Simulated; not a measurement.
# Zn6P4, r2SCAN: a self-consistent calculation at fixed positions

Program: an electronic-structure code (development build), plane waves with its own PAW datasets. The cell is a slab in vacuum. It was generated, and needn't be a real material.

## Input

Lengths are in Å, energies in eV and positions fractional. Keys for the starting density, mixing and convergence are left out.

```yaml
crystal:
  lattice:
    - [5.774913, 0.0, 0.0]
    - [-0.005924, -5.799167, 0.0]
    - [0.0, 0.0, 21.40273231]
  atoms:
    - { symbol: Zn, position: [0.503191, 0.489959, 0.46754196] }
    - { symbol: Zn, position: [0.001687, 0.512152, 0.46812697] }
    - { symbol: Zn, position: [0.499412, 0.983846, 0.60091127] }
    - { symbol: Zn, position: [0.498876, 0.004987, 0.46357755] }
    - { symbol: Zn, position: [0.988824, 0.998872, 0.60285445] }
    - { symbol: Zn, position: [0.99871, 0.496056, 0.59964266] }
    - { symbol: P, position: [0.25243, 0.248851, 0.53554658] }
    - { symbol: P, position: [0.735455, 0.743863, 0.53271932] }
    - { symbol: P, position: [0.248773, 0.750457, 0.39714556] }
    - { symbol: P, position: [0.743473, 0.24705, 0.39780205] }
kpoints:
  mp_grid: { grid: [3, 3, 1], shift: [0.5, 0.0, 0.0] }
magnetization:
  spin_polarized: false
scf:
  occupations: { method: gaussian, width: 0.0143 }
  lower_state_search: "off"
hamiltonian:
  pseudopotentials: { kind: paw }
  xc: r2scan
efield:
  axis: 3
  dipole_correction: true
basis:
  ecutwfc: 500
```

## Result

- Free energy: -22985.1823 eV per cell, -2298.5182 eV per atom (its zero depends on the PAW datasets)
- Energy extrapolated to zero smearing: -22985.1823 eV per cell
- Valence electrons: 92
- k-points at the start of the run: 5
- Spin: not polarised

Electrons near each atom are the smooth valence density's integral over a sphere (radii in Å: Zn 1.40, P 1.39). The spheres may overlap, only waves up to 11 Å⁻¹ are summed, and the values aren't ionic charges.

| Atom | Electrons |
|---|---|
| Zn 1 | 11.28 |
| Zn 2 | 11.20 |
| Zn 3 | 11.01 |
| Zn 4 | 11.25 |
| Zn 5 | 11.00 |
| Zn 6 | 10.99 |
| P 7 | 4.50 |
| P 8 | 4.54 |
| P 9 | 4.09 |
| P 10 | 4.11 |

Long-wave Fourier components of the smooth valence density, as its integral over the cell times exp(-iG·r), in electrons:

| h k l | d, Å | Re | Im |
|---|---|---|---|
| 0 0 1 | 21.403 | -81.0 | 9.82 |
| 0 0 2 | 10.701 | 52.8 | -13.9 |
| 0 0 3 | 7.134 | -19.6 | 8.99 |
| 0 1 0 | 5.799 | -0.07 | 0.69 |
| 1 0 0 | 5.775 | -0.56 | 0.81 |
| 0 1 1 | 5.597 | 1.59 | 7.64 |
| 0 1 -1 | 5.597 | 2.57 | -8.68 |
| 1 0 1 | 5.575 | 1.88 | 8.02 |
| 1 0 -1 | 5.575 | 2.72 | -9.36 |
| 0 0 4 | 5.351 | -6.36 | 4.02 |
| 0 1 2 | 5.099 | -6.28 | -13.2 |
| 0 1 -2 | 5.099 | -7.86 | 13.5 |
| 1 0 2 | 5.082 | -5.97 | -14.1 |
| 1 0 -2 | 5.082 | -7.22 | 14.7 |

This state isn't known to be the ground state.
